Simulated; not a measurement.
# ReO6CaSr2, PBE: a self-consistent calculation at fixed positions

Program: an electronic-structure code (development build), plane waves with its own PAW datasets. The cell is a known structure type with other elements put in, then strained and with its atoms displaced. It was generated, and needn't be a real material.

## Input

Lengths are in Å, energies in eV and positions fractional. Keys for the starting density, mixing and convergence are left out.

```yaml
crystal:
  lattice:
    - [-0.071046, 4.050261, 4.160451]
    - [4.112231, -0.059838, 4.149242]
    - [4.100834, 4.027655, -0.048441]
  atoms:
    - { symbol: Re, position: [0.005178, 0.99201, 0.005736] }
    - { symbol: O, position: [0.75382, 0.251168, 0.255174] }
    - { symbol: O, position: [0.247443, 0.755833, 0.246264] }
    - { symbol: O, position: [0.248683, 0.740971, 0.744284] }
    - { symbol: O, position: [0.747946, 0.256532, 0.753723] }
    - { symbol: O, position: [0.250538, 0.250934, 0.758938] }
    - { symbol: O, position: [0.76254, 0.743388, 0.252265] }
    - { symbol: Ca, position: [0.505361, 0.511241, 0.504072] }
    - { symbol: Sr, position: [0.249699, 0.243483, 0.246558] }
    - { symbol: Sr, position: [0.764423, 0.743454, 0.75123] }
kpoints:
  mp_grid: { grid: [4, 4, 4], shift: [0.5, 0.5, 0.5] }
magnetization:
  spin_polarized: false
scf:
  occupations: { method: fermi_dirac }
  lower_state_search: "off"
hamiltonian:
  pseudopotentials: { kind: paw }
  xc: pbe
basis:
  ecutwfc: 420
```

## Result

- Free energy: -23184.9662 eV per cell, -2318.4966 eV per atom (its zero depends on the PAW datasets)
- Energy extrapolated to zero smearing: -23184.8936 eV per cell
- Valence electrons: 81
- k-points at the start of the run: 32
- Spin: not polarised

Electrons near each atom are the smooth valence density's integral over a sphere (radii in Å: Re 1.40, O 0.95, Ca 1.40, Sr 1.40). The spheres may overlap, only waves up to 11 Å⁻¹ are summed, and the values aren't ionic charges.

| Atom | Electrons |
|---|---|
| Re 1 | 13.66 |
| O 2 | 5.62 |
| O 3 | 5.67 |
| O 4 | 5.66 |
| O 5 | 5.65 |
| O 6 | 5.61 |
| O 7 | 5.66 |
| Ca 8 | 9.65 |
| Sr 9 | 7.95 |
| Sr 10 | 7.95 |

Long-wave Fourier components of the smooth valence density, as its integral over the cell times exp(-iG·r), in electrons:

| h k l | d, Å | Re | Im |
|---|---|---|---|
| 1 0 0 | 4.808 | 4.82 | -0.13 |
| 0 1 0 | 4.792 | 2.92 | 1.03 |
| 0 0 1 | 4.772 | 3.86 | -0.17 |
| 1 1 1 | 4.699 | 2.04 | 0.76 |
| 1 1 0 | 4.179 | 15.5 | -0.36 |
| 0 1 1 | 4.141 | 15.5 | -2.02 |
| 1 0 1 | 4.068 | 15.5 | -1.68 |
| 1 0 -1 | 2.963 | 13.7 | -0.23 |
| 1 -1 0 | 2.932 | 13.4 | -1.92 |
| 0 1 -1 | 2.928 | 13.5 | 0.80 |
| 1 2 1 | 2.920 | 13.3 | -1.06 |
| 2 1 1 | 2.901 | 13.2 | -0.60 |
| 1 1 2 | 2.873 | 13.1 | -1.97 |
| 1 1 -1 | 2.523 | 1.85 | 0.72 |

This state isn't known to be the ground state.
